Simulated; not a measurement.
# Ir4Er4Si4, r2SCAN: a self-consistent calculation at fixed positions

Program: an electronic-structure code (development build), plane waves with its own PAW datasets. The cell matches entry 1535244 of the Crystallography Open Database, at 0.979 times its volume per atom.

## Input

Lengths are in Å, energies in eV and positions fractional. Keys for the starting density, mixing and convergence are left out.

```yaml
crystal:
  lattice:
    - [6.686185, 0.0, 0.0]
    - [0.0, 4.131455, 0.0]
    - [0.0, 0.0, 7.396108]
  atoms:
    - { symbol: Ir, position: [0.34306, 0.25, 0.436] }
    - { symbol: Ir, position: [0.15694, 0.75, 0.936] }
    - { symbol: Ir, position: [0.84306, 0.25, 0.064] }
    - { symbol: Ir, position: [0.65694, 0.75, 0.564] }
    - { symbol: Er, position: [0.99364, 0.25, 0.68644] }
    - { symbol: Er, position: [0.50636, 0.75, 0.18644] }
    - { symbol: Er, position: [0.49364, 0.25, 0.81356] }
    - { symbol: Er, position: [0.00636, 0.75, 0.31356] }
    - { symbol: Si, position: [0.2053, 0.25, 0.1129] }
    - { symbol: Si, position: [0.2947, 0.75, 0.6129] }
    - { symbol: Si, position: [0.7053, 0.25, 0.3871] }
    - { symbol: Si, position: [0.7947, 0.75, 0.8871] }
kpoints:
  mp_grid: { grid: [3, 4, 3], shift: [0.5, 0.0, 0.5] }
magnetization:
  spin_polarized: false
scf:
  occupations: { method: fermi_dirac }
  lower_state_search: standard
hamiltonian:
  pseudopotentials: { kind: paw }
  xc: r2scan
basis:
  ecutwfc: 500
```

## Result

- Free energy: -98750.1014 eV per cell, -8229.1751 eV per atom (its zero depends on the PAW datasets)
- Energy extrapolated to zero smearing: -98749.3570 eV per cell
- Valence electrons: 172
- k-points at the start of the run: 12
- Spin: not polarised

Electrons near each atom are the smooth valence density's integral over a sphere (radii in Å: Ir 1.40, Er 1.40, Si 1.40). The spheres may overlap, only waves up to 11 Å⁻¹ are summed, and the values aren't ionic charges.

| Atom | Electrons |
|---|---|
| Ir 1 | 16.23 |
| Ir 2 | 16.23 |
| Ir 3 | 16.23 |
| Ir 4 | 16.23 |
| Er 5 | 20.15 |
| Er 6 | 20.15 |
| Er 7 | 20.15 |
| Er 8 | 20.15 |
| Si 9 | 3.82 |
| Si 10 | 3.82 |
| Si 11 | 3.82 |
| Si 12 | 3.82 |

Long-wave Fourier components of the smooth valence density, as its integral over the cell times exp(-iG·r), in electrons:

| h k l | d, Å | Re | Im |
|---|---|---|---|
| 1 0 1 | 4.960 | 1.67 | 0.00 |
| 1 0 -1 | 4.960 | 1.67 | 0.00 |
| 0 0 2 | 3.698 | -11.8 | 0.00 |
| 0 1 1 | 3.607 | 36.9 | 0.00 |
| 0 1 -1 | 3.607 | -36.9 | 0.00 |
| 2 0 0 | 3.343 | 39.6 | 0.00 |
| 1 0 2 | 3.236 | 22.5 | 0.00 |
| 1 0 -2 | 3.236 | -22.5 | 0.00 |
| 1 1 1 | 3.174 | 27.8 | 0.00 |
| 1 1 -1 | 3.174 | 27.8 | 0.00 |
| 1 -1 1 | 3.174 | -27.8 | 0.00 |
| 1 -1 -1 | 3.174 | -27.8 | 0.00 |
| 2 0 1 | 3.046 | 8.64 | 0.00 |
| 2 0 -1 | 3.046 | -8.64 | 0.00 |

This state isn't known to be the ground state.
